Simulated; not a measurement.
# LuCo2Si2, PBE: a self-consistent calculation at fixed positions

Program: an electronic-structure code (development build), plane waves with its own PAW datasets. The cell is a known structure type with other elements put in, then strained and with its atoms displaced. It was generated, and needn't be a real material.

## Input

Lengths are in Å, energies in eV and positions fractional. Keys for the starting density, mixing and convergence are left out.

```yaml
crystal:
  lattice:
    - [-0.000384, 4.033861, -0.000294]
    - [4.030861, -0.000384, 0.002314]
    - [2.012603, 2.017074, -4.591988]
  atoms:
    - { symbol: Lu, position: [0.987405, 0.943805, 0.038069] }
    - { symbol: Co, position: [0.767356, 0.23429, 0.559091] }
    - { symbol: Co, position: [0.183289, 0.714502, 0.453694] }
    - { symbol: Si, position: [0.307333, 0.293216, 0.428883] }
    - { symbol: Si, position: [0.693438, 0.706093, 0.622179] }
kpoints:
  mp_grid: { grid: [5, 5, 4], shift: [0.5, 0.0, 0.0] }
magnetization:
  spin_polarized: false
scf:
  occupations: { method: methfessel_paxton, width: 0.246 }
  lower_state_search: "off"
hamiltonian:
  pseudopotentials: { kind: paw }
  xc: pbe
basis:
  ecutwfc: 420
```

## Result

- Free energy: -26254.3098 eV per cell, -5250.8620 eV per atom (its zero depends on the PAW datasets)
- Energy extrapolated to zero smearing: -26254.3128 eV per cell
- Valence electrons: 67
- k-points at the start of the run: 51
- Spin: not polarised

Electrons near each atom are the smooth valence density's integral over a sphere (radii in Å: Lu 1.40, Co 1.39, Si 1.40). The spheres may overlap, only waves up to 11 Å⁻¹ are summed, and the values aren't ionic charges.

| Atom | Electrons |
|---|---|
| Lu 1 | 22.93 |
| Co 2 | 17.92 |
| Co 3 | 18.08 |
| Si 4 | 5.11 |
| Si 5 | 5.07 |

Long-wave Fourier components of the smooth valence density, as its integral over the cell times exp(-iG·r), in electrons:

| h k l | d, Å | Re | Im |
|---|---|---|---|
| 0 0 1 | 4.593 | -11.8 | -3.21 |
| 1 0 1 | 3.694 | 2.32 | -4.71 |
| 1 0 0 | 3.693 | 25.0 | 2.64 |
| 0 1 0 | 3.693 | 15.3 | 6.35 |
| 0 1 1 | 3.690 | 28.6 | 3.66 |
| 1 -1 0 | 2.852 | -6.31 | -4.38 |
| 1 1 1 | 2.851 | -0.57 | -2.58 |
| 0 1 -1 | 2.440 | 7.35 | 7.19 |
| 1 0 2 | 2.439 | 32.3 | -4.64 |
| 1 0 -1 | 2.439 | 16.3 | 5.08 |
| 0 1 2 | 2.437 | 0.72 | -3.32 |
| 1 -1 1 | 2.424 | 31.3 | -8.05 |
| 1 1 0 | 2.423 | 32.7 | 12.9 |
| 1 -1 -1 | 2.422 | 36.2 | 0.12 |

This state isn't known to be the ground state.
